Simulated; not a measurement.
# Lu2Fe4, r2SCANh: a self-consistent calculation at fixed positions

Program: an electronic-structure code (development build), plane waves with its own PAW datasets. The cell is a known structure type with other elements put in, at an estimated volume. It was generated, and needn't be a real material.

## Input

Lengths are in Å, energies in eV and positions fractional. Keys for the starting density, mixing and convergence are left out.

```yaml
crystal:
  lattice:
    - [0.0, 3.554389, 3.554389]
    - [3.554389, 0.0, 3.554389]
    - [3.554389, 3.554389, 0.0]
  atoms:
    - { symbol: Lu, position: [0.0, 0.0, 0.0] }
    - { symbol: Lu, position: [0.25, 0.25, 0.25] }
    - { symbol: Fe, position: [0.625, 0.625, 0.625] }
    - { symbol: Fe, position: [0.125, 0.625, 0.625] }
    - { symbol: Fe, position: [0.625, 0.625, 0.125] }
    - { symbol: Fe, position: [0.625, 0.125, 0.625] }
kpoints:
  mp_grid: { grid: [3, 3, 3], shift: [0, 0, 0] }
magnetization:
  spin_polarized: false
scf:
  occupations: { method: gaussian, width: 0.0817 }
hamiltonian:
  pseudopotentials: { kind: paw }
  xc: r2scanh
basis:
  ecutwfc: 500
```

## Result

The hybrid ran on the mesh above. Its free energy and density were then corrected to a 5×5×5 mesh, by adding the change that an r2SCAN run showed between the two meshes.

- Free energy: -47418.2305 eV per cell, -7903.0384 eV per atom (its zero depends on the PAW datasets)
- Valence electrons: 114
- k-points at the start of the run: 4
- Spin: not polarised

Electrons near each atom are the smooth valence density's integral over a sphere (radii in Å: Lu 1.40, Fe 1.40). The spheres may overlap, only waves up to 11 Å⁻¹ are summed, and the values aren't ionic charges.

| Atom | Electrons |
|---|---|
| Lu 1 | 23.04 |
| Lu 2 | 23.04 |
| Fe 3 | 15.90 |
| Fe 4 | 15.90 |
| Fe 5 | 15.90 |
| Fe 6 | 15.90 |

Long-wave Fourier components of the smooth valence density, as its integral over the cell times exp(-iG·r), in electrons:

| h k l | d, Å | Re | Im |
|---|---|---|---|
| 1 1 1 | 4.104 | 1.24 | 1.24 |
| 0 0 1 | 4.104 | 1.24 | -1.24 |
| 0 1 0 | 4.104 | 1.24 | -1.24 |
| 1 0 0 | 4.104 | 1.24 | -1.24 |
| 1 1 2 | 2.513 | 30.6 | 0.00 |
| 1 2 1 | 2.513 | 30.6 | 0.00 |
| 1 -1 0 | 2.513 | 30.6 | 0.00 |
| 2 1 1 | 2.513 | 30.6 | 0.00 |
| 0 1 -1 | 2.513 | 30.6 | 0.00 |
| 1 0 -1 | 2.513 | 30.6 | 0.00 |
| 0 1 2 | 2.143 | 26.1 | 26.1 |
| 0 2 1 | 2.143 | 26.1 | 26.1 |
| 1 0 2 | 2.143 | 26.1 | 26.1 |
| 1 1 -1 | 2.143 | 26.1 | -26.1 |

This state isn't known to be the ground state.
